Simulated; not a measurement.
# MgSnCo2, PBE: a self-consistent calculation at fixed positions

Program: an electronic-structure code (development build), plane waves with its own PAW datasets. The cell is a known structure type with other elements put in, then strained and with its atoms displaced. It was generated, and needn't be a real material.

## Input

Lengths are in Å, energies in eV and positions fractional. Keys for the starting density, mixing and convergence are left out.

```yaml
crystal:
  lattice:
    - [-0.02258, 3.09114, 3.07795]
    - [3.050476, 0.008162, 3.047208]
    - [3.055794, 3.065717, 0.002844]
  atoms:
    - { symbol: Mg, position: [0.570639, 0.481543, 0.467371] }
    - { symbol: Sn, position: [0.020552, 0.061281, 0.005434] }
    - { symbol: Co, position: [0.266749, 0.251028, 0.244109] }
    - { symbol: Co, position: [0.829842, 0.724623, 0.710631] }
kpoints:
  mp_grid: { grid: [5, 5, 5], shift: [0.5, 0.0, 0.5] }
magnetization:
  spin_polarized: false
scf:
  occupations: { method: fermi_dirac }
  lower_state_search: "off"
hamiltonian:
  pseudopotentials: { kind: paw }
  xc: pbe
basis:
  ecutwfc: 420
```

## Result

- Free energy: -18199.7504 eV per cell, -4549.9376 eV per atom (its zero depends on the PAW datasets)
- Energy extrapolated to zero smearing: -18199.7046 eV per cell
- Valence electrons: 58
- k-points at the start of the run: 63
- Spin: not polarised

Electrons near each atom are the smooth valence density's integral over a sphere (radii in Å: Mg 1.40, Sn 1.40, Co 1.39). The spheres may overlap, only waves up to 11 Å⁻¹ are summed, and the values aren't ionic charges.

| Atom | Electrons |
|---|---|
| Mg 1 | 9.40 |
| Sn 2 | 12.60 |
| Co 3 | 16.73 |
| Co 4 | 16.77 |

Long-wave Fourier components of the smooth valence density, as its integral over the cell times exp(-iG·r), in electrons:

| h k l | d, Å | Re | Im |
|---|---|---|---|
| 1 0 0 | 3.571 | 7.52 | 0.48 |
| 1 1 1 | 3.536 | 0.04 | -3.88 |
| 0 0 1 | 3.532 | -1.08 | -2.29 |
| 0 1 0 | 3.524 | -1.29 | -4.54 |
| 1 0 1 | 3.074 | -9.95 | 1.02 |
| 0 1 1 | 3.064 | -10.1 | -6.62 |
| 1 1 0 | 3.061 | -10.7 | -0.73 |
| 2 1 1 | 2.181 | 28.2 | -14.5 |
| 1 -1 0 | 2.176 | 29.0 | -9.04 |
| 1 0 -1 | 2.175 | 28.2 | -12.6 |
| 1 1 2 | 2.164 | 31.1 | -1.48 |
| 0 1 -1 | 2.157 | 31.7 | -3.83 |
| 1 2 1 | 2.156 | 29.7 | -4.77 |
| 2 0 1 | 1.863 | -4.37 | 4.40 |

This state isn't known to be the ground state.
